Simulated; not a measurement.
# Cd4O4, a composed functional: a self-consistent calculation at fixed positions

Program: an electronic-structure code (development build), plane waves with its own PAW datasets. The cell is strained, with displaced atoms. It was generated, and needn't be a real material.

## Input

Lengths are in Å, energies in eV and positions fractional. Keys for the starting density, mixing and convergence are left out.

```yaml
crystal:
  lattice:
    - [-2.398708, 2.351038, 4.722005]
    - [2.352808, -2.363512, 4.705292]
    - [2.374539, 2.356055, -0.014594]
  atoms:
    - { symbol: Cd, position: [0.004123, 0.985855, 0.996954] }
    - { symbol: Cd, position: [0.993082, 0.493978, 0.518556] }
    - { symbol: Cd, position: [0.512396, 0.99864, 0.478123] }
    - { symbol: Cd, position: [0.50663, 0.492552, 0.98188] }
    - { symbol: O, position: [0.250349, 0.228837, 0.986126] }
    - { symbol: O, position: [0.285072, 0.727577, 0.540004] }
    - { symbol: O, position: [0.759801, 0.267736, 0.494715] }
    - { symbol: O, position: [0.760294, 0.734087, 0.982585] }
kpoints:
  mp_grid: { grid: [2, 2, 4], shift: [0, 0, 0] }
magnetization:
  spin_polarized: false
scf:
  occupations: { method: cold, width: 0.0259 }
hamiltonian:
  pseudopotentials: { kind: paw }
  xc:
    exchange: pbe
    correlation: pbe
    exx: { coeff: 0.484, omega: 0.179 }
basis:
  ecutwfc: 420
```

## Result

The hybrid ran on the mesh above. Its free energy and density were then corrected to a 4×4×5 mesh, by adding the change that a PBE run showed between the two meshes.

- Free energy: -35312.7862 eV per cell, -4414.0983 eV per atom (its zero depends on the PAW datasets)
- Valence electrons: 104
- k-points at the start of the run: 12
- Spin: not polarised

Electrons near each atom are the smooth valence density's integral over a sphere (radii in Å: Cd 1.40, O 0.95). The spheres may overlap, only waves up to 11 Å⁻¹ are summed, and the values aren't ionic charges.

| Atom | Electrons |
|---|---|
| Cd 1 | 18.59 |
| Cd 2 | 18.71 |
| Cd 3 | 18.61 |
| Cd 4 | 18.76 |
| O 5 | 5.66 |
| O 6 | 5.68 |
| O 7 | 5.69 |
| O 8 | 5.68 |

Long-wave Fourier components of the smooth valence density, as its integral over the cell times exp(-iG·r), in electrons:

| h k l | d, Å | Re | Im |
|---|---|---|---|
| 1 0 0 | 5.470 | -0.51 | 2.45 |
| 0 1 0 | 5.445 | -1.31 | 0.22 |
| 1 1 0 | 4.713 | 0.03 | -1.38 |
| 1 -1 0 | 3.347 | 0.10 | -1.73 |
| 0 0 1 | 3.345 | 0.25 | 3.63 |
| 1 0 -1 | 2.868 | -0.20 | -3.47 |
| 0 1 1 | 2.852 | 0.08 | -3.57 |
| 2 1 0 | 2.850 | -1.05 | -2.53 |
| 0 1 -1 | 2.848 | 2.51 | 5.74 |
| 1 0 1 | 2.839 | 2.08 | 0.24 |
| 1 2 0 | 2.839 | -2.27 | 3.67 |
| 1 1 -1 | 2.739 | 33.1 | -0.65 |
| 2 0 0 | 2.735 | 33.7 | 0.35 |
| 0 2 0 | 2.722 | 33.6 | 2.37 |

This state isn't known to be the ground state.
